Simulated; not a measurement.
# Sc2Ge2Au2, a composed functional: a self-consistent calculation at fixed positions

Program: an electronic-structure code (development build), plane waves with its own PAW datasets. The cell is strained, with displaced atoms. It was generated, and needn't be a real material.

## Input

Lengths are in Å, energies in eV and positions fractional. Keys for the starting density, mixing and convergence are left out.

```yaml
crystal:
  lattice:
    - [2.171723, 3.795085, -0.024073]
    - [-2.231219, 3.829435, 0.035791]
    - [-0.095125, 0.01075, 6.814397]
  atoms:
    - { symbol: Sc, position: [0.011612, 0.980518, 0.991404] }
    - { symbol: Sc, position: [0.056077, 0.987695, 0.489089] }
    - { symbol: Ge, position: [0.337218, 0.340711, 0.305977] }
    - { symbol: Ge, position: [0.580596, 0.695087, 0.75534] }
    - { symbol: Au, position: [0.363443, 0.421207, 0.697532] }
    - { symbol: Au, position: [0.697049, 0.664209, 0.204646] }
kpoints:
  mp_grid: { grid: [5, 5, 3], shift: [0.0, 0.0, 0.0] }
magnetization:
  spin_polarized: false
scf:
  occupations: { method: fermi_dirac, width: 0.0788 }
  lower_state_search: "off"
hamiltonian:
  pseudopotentials: { kind: paw }
  xc: { exchange: { rpbe: 0.68, slater: 0.32 }, correlation: lda }
basis:
  ecutwfc: 420
```

## Result

- Free energy: -39134.7989 eV per cell, -6522.4665 eV per atom (its zero depends on the PAW datasets)
- Energy extrapolated to zero smearing: -39134.7821 eV per cell
- Valence electrons: 88
- k-points at the start of the run: 38
- Spin: not polarised

Electrons near each atom are the smooth valence density's integral over a sphere (radii in Å: Sc 1.40, Ge 1.40, Au 1.40). The spheres may overlap, only waves up to 11 Å⁻¹ are summed, and the values aren't ionic charges.

| Atom | Electrons |
|---|---|
| Sc 1 | 9.49 |
| Sc 2 | 9.67 |
| Ge 3 | 13.16 |
| Ge 4 | 14.27 |
| Au 5 | 18.58 |
| Au 6 | 18.02 |

Long-wave Fourier components of the smooth valence density, as the integral over the cell of the density times exp(-iG·r), in electrons:

| h k l | d, Å | Re | Im |
|---|---|---|---|
| 0 0 1 | 6.812 | -4.71 | 0.38 |
| 0 1 0 | 3.838 | -14.1 | 8.08 |
| 1 1 0 | 3.812 | 2.25 | 0.26 |
| 1 0 0 | 3.786 | -14.3 | -4.54 |
| 0 0 2 | 3.406 | -25.6 | -5.79 |
| 0 1 1 | 3.381 | 2.00 | 6.03 |
| 1 0 -1 | 3.341 | -3.98 | 19.6 |
| 1 1 1 | 3.330 | -4.00 | 4.92 |
| 1 1 -1 | 3.323 | 0.98 | -21.1 |
| 0 1 -1 | 3.308 | 5.13 | 11.3 |
| 1 0 1 | 3.279 | 10.7 | 3.65 |
| 0 1 2 | 2.580 | 34.7 | 1.22 |
| 1 0 -2 | 2.561 | 24.1 | -6.34 |
| 1 1 2 | 2.543 | 15.9 | 0.92 |

This state isn't known to be the ground state.
